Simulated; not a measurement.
# Na6Zn5Pb, r2SCAN +U: a self-consistent calculation at fixed positions

Program: an electronic-structure code (development build), plane waves with its own PAW datasets. The cell is a known structure type with other elements put in, at an estimated volume. It was generated, and needn't be a real material.

## Input

Lengths are in Å, energies in eV and positions fractional. Keys for the starting density, mixing and convergence are left out.

```yaml
crystal:
  lattice:
    - [0.0, 0.0, 5.801932]
    - [4.032055, -4.032055, 2.900966]
    - [4.032055, 4.032055, -2.900966]
  atoms:
    - { symbol: Na, position: [0.283, 0.0, 0.586] }
    - { symbol: Na, position: [0.283, 0.414, 0.0] }
    - { symbol: Na, position: [0.697, 0.0, 0.414] }
    - { symbol: Na, position: [0.697, 0.586, 0.0] }
    - { symbol: Zn, position: [0.0, 0.272, 0.272] }
    - { symbol: Zn, position: [0.272, 0.728, 0.272] }
    - { symbol: Zn, position: [0.0, 0.728, 0.728] }
    - { symbol: Zn, position: [0.728, 0.272, 0.728] }
    - { symbol: Zn, position: [0.45, 0.0, 0.0] }
    - { symbol: Na, position: [0.75, 0.5, 0.5] }
    - { symbol: Na, position: [0.25, 0.5, 0.5] }
    - { symbol: Pb, position: [0.06, 0.0, 0.0] }
kpoints:
  mp_grid: { grid: [4, 3, 3], shift: [0.5, 0.5, 0.5] }
magnetization:
  spin_polarized: false
scf:
  occupations: { method: fermi_dirac }
  lower_state_search: "off"
hamiltonian:
  pseudopotentials: { kind: paw }
  xc: r2scan
  hubbard:
    projectors: all-electron-ortho-atomic
    sites: [{ species: Zn, l: d, u_eff: 6.79 }]
basis:
  ecutwfc: 500
```

## Result

- Free energy: -37462.5842 eV per cell, -3121.8820 eV per atom (its zero depends on the PAW datasets)
- Energy extrapolated to zero smearing: -37462.5160 eV per cell
- Valence electrons: 128
- k-points at the start of the run: 12
- Spin: not polarised

Electrons near each atom are the smooth valence density's integral over a sphere (radii in Å: Na 1.40, Zn 1.40, Pb 1.40). The spheres may overlap, only waves up to 11 Å⁻¹ are summed, and the values aren't ionic charges.

| Atom | Electrons |
|---|---|
| Na 1 | 8.70 |
| Na 2 | 8.70 |
| Na 3 | 8.70 |
| Na 4 | 8.70 |
| Zn 5 | 11.75 |
| Zn 6 | 11.75 |
| Zn 7 | 11.75 |
| Zn 8 | 11.75 |
| Zn 9 | 11.60 |
| Na 10 | 8.95 |
| Na 11 | 8.96 |
| Pb 12 | 13.06 |

Eigenvalues of the Hubbard occupation matrices (for one spin):

- Zn 5 3d: 1.00 1.00 1.00 1.00 1.00
- Zn 6 3d: 1.00 1.00 1.00 1.00 1.00
- Zn 7 3d: 1.00 1.00 1.00 1.00 1.00
- Zn 8 3d: 1.00 1.00 1.00 1.00 1.00
- Zn 9 3d: 1.00 1.00 1.00 1.00 1.00

Long-wave Fourier components of the smooth valence density, as its integral over the cell times exp(-iG·r), in electrons:

| h k l | d, Å | Re | Im |
|---|---|---|---|
| 0 0 1 | 5.702 | 2.32 | 0.00 |
| 0 1 0 | 5.702 | 2.32 | 0.00 |
| 1 0 0 | 4.710 | 9.48 | -7.51 |
| 1 0 -1 | 4.710 | 9.51 | -7.51 |
| 1 1 0 | 4.710 | 9.51 | -7.51 |
| 1 1 -1 | 4.710 | 9.53 | -7.53 |
| 0 1 1 | 4.032 | 9.67 | 0.00 |
| 0 1 -1 | 4.032 | 9.65 | 0.00 |
| 1 0 1 | 3.063 | -13.7 | -5.09 |
| 1 0 -2 | 3.063 | -13.7 | -5.09 |
| 1 1 1 | 3.063 | -13.7 | -5.10 |
| 1 1 -2 | 3.063 | -13.7 | -5.09 |
| 1 2 0 | 3.063 | -13.7 | -5.09 |
| 1 2 -1 | 3.063 | -13.7 | -5.09 |

This state isn't known to be the ground state.
